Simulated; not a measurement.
# Ba2F4Tb2As2, PBE: a self-consistent calculation at fixed positions

Program: an electronic-structure code (development build), plane waves with its own PAW datasets. The cell is a stack of two films. It was generated, and needn't be a real material.

## Input

Lengths are in Å, energies in eV and positions fractional. Keys for the starting density, mixing and convergence are left out.

```yaml
crystal:
  lattice:
    - [4.080781, 0.057684, 0.04647]
    - [1.990435, -3.651608, 0.03707]
    - [0.159638, -0.054881, 14.875637]
  atoms:
    - { symbol: Ba, position: [0.413617, 0.918981, 0.222674] }
    - { symbol: Ba, position: [0.777947, 0.369789, 0.458583] }
    - { symbol: F, position: [0.380305, 0.952421, 0.027623] }
    - { symbol: F, position: [0.758473, 0.274144, 0.2898] }
    - { symbol: F, position: [0.058316, 0.599257, 0.172665] }
    - { symbol: F, position: [0.482074, 0.896384, 0.416011] }
    - { symbol: Tb, position: [0.720027, 0.489996, 0.713382] }
    - { symbol: Tb, position: [0.056739, 0.961225, 0.915104] }
    - { symbol: As, position: [0.980464, 0.953424, 0.608842] }
    - { symbol: As, position: [0.318455, 0.259845, 0.82316] }
kpoints:
  mp_grid: { grid: [5, 5, 2], shift: [0.0, 0.0, 0.5] }
magnetization:
  spin_polarized: false
scf:
  occupations: { method: fermi_dirac }
  lower_state_search: "off"
hamiltonian:
  pseudopotentials: { kind: paw }
  xc: pbe
basis:
  ecutwfc: 420
```

## Result

- Free energy: -44734.1619 eV per cell, -4473.4162 eV per atom (its zero depends on the PAW datasets)
- Energy extrapolated to zero smearing: -44733.3659 eV per cell
- Valence electrons: 116
- k-points at the start of the run: 25
- Spin: not polarised

Electrons near each atom are the smooth valence density's integral over a sphere (radii in Å: Ba 1.40, F 0.96, Tb 1.40, As 1.40). The spheres may overlap, only waves up to 11 Å⁻¹ are summed, and the values aren't ionic charges.

| Atom | Electrons |
|---|---|
| Ba 1 | 7.43 |
| Ba 2 | 7.68 |
| F 3 | 6.68 |
| F 4 | 6.73 |
| F 5 | 6.72 |
| F 6 | 6.79 |
| Tb 7 | 17.00 |
| Tb 8 | 17.06 |
| As 9 | 14.24 |
| As 10 | 14.47 |

Long-wave Fourier components of the smooth valence density, as its integral over the cell times exp(-iG·r), in electrons:

| h k l | d, Å | Re | Im |
|---|---|---|---|
| 0 0 1 | 14.873 | 1.66 | 20.6 |
| 0 0 2 | 7.436 | -13.5 | 7.18 |
| 0 0 3 | 4.957 | -1.61 | 9.37 |
| 0 0 4 | 3.718 | -3.96 | 15.3 |
| 0 1 0 | 3.679 | 15.6 | -4.02 |
| 1 0 0 | 3.610 | 8.89 | 0.68 |
| 0 1 1 | 3.578 | 16.5 | -0.58 |
| 0 1 -1 | 3.565 | 0.29 | 2.16 |
| 1 1 0 | 3.526 | 12.3 | -17.4 |
| 1 0 1 | 3.521 | 2.15 | -14.3 |
| 1 0 -1 | 3.496 | 2.41 | -31.7 |
| 1 1 1 | 3.449 | -6.15 | 12.9 |
| 1 1 -1 | 3.413 | -8.02 | -4.32 |
| 0 1 2 | 3.308 | 38.5 | 19.9 |

This state isn't known to be the ground state.
